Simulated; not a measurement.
# Se2CeRb, r2SCAN: a self-consistent calculation at fixed positions

Program: an electronic-structure code (development build), plane waves with its own PAW datasets. The cell matches entry 4318770 of the Crystallography Open Database, at 1.032 times its volume per atom.

## Input

Lengths are in Å, energies in eV and positions fractional. Keys for the starting density, mixing and convergence are left out.

```yaml
crystal:
  lattice:
    - [2.217041, 3.840024, 0.0]
    - [-2.217041, 3.840024, 0.0]
    - [-2.217041, 1.280005, 7.969411]
  atoms:
    - { symbol: Se, position: [0.2345, 0.531, 0.7035] }
    - { symbol: Se, position: [0.7655, 0.469, 0.2965] }
    - { symbol: Ce, position: [0.5, 0.0, 0.5] }
    - { symbol: Rb, position: [0.0, 0.0, 0.0] }
kpoints:
  mp_grid: { grid: [5, 5, 3], shift: [0.0, 0.0, 0.0] }
magnetization:
  spin_polarized: false
scf:
  occupations: { method: fermi_dirac }
  lower_state_search: standard
hamiltonian:
  pseudopotentials: { kind: paw }
  xc: r2scan
basis:
  ecutwfc: 500
```

## Result

- Free energy: -20831.5989 eV per cell, -5207.8997 eV per atom (its zero depends on the PAW datasets)
- Energy extrapolated to zero smearing: -20831.4645 eV per cell
- Valence electrons: 53
- k-points at the start of the run: 24
- Spin: not polarised

Electrons near each atom are the smooth valence density's integral over a sphere (radii in Å: Se 1.40, Ce 1.40, Rb 1.40). The spheres may overlap, only waves up to 11 Å⁻¹ are summed, and the values aren't ionic charges.

| Atom | Electrons |
|---|---|
| Se 1 | 15.11 |
| Se 2 | 15.11 |
| Ce 3 | 9.23 |
| Rb 4 | 7.48 |

Long-wave Fourier components of the smooth valence density, as its integral over the cell times exp(-iG·r), in electrons:

| h k l | d, Å | Re | Im |
|---|---|---|---|
| 0 0 1 | 7.969 | -11.1 | 0.00 |
| 0 0 2 | 3.985 | -9.23 | 0.00 |
| 0 1 1 | 3.791 | 1.57 | 0.00 |
| 1 1 0 | 3.791 | 1.57 | 0.00 |
| 1 0 0 | 3.791 | 1.57 | 0.00 |
| 1 0 -1 | 3.656 | -13.0 | 0.00 |
| 1 1 1 | 3.656 | -13.0 | 0.00 |
| 0 1 0 | 3.656 | -13.0 | 0.00 |
| 0 1 2 | 3.231 | 31.0 | 0.00 |
| 1 0 1 | 3.231 | 31.0 | 0.00 |
| 1 1 -1 | 3.231 | 31.0 | 0.00 |
| 1 1 2 | 2.994 | 9.83 | 0.00 |
| 0 1 -1 | 2.994 | 9.83 | 0.00 |
| 1 0 -2 | 2.994 | 9.83 | 0.00 |

This state isn't known to be the ground state.
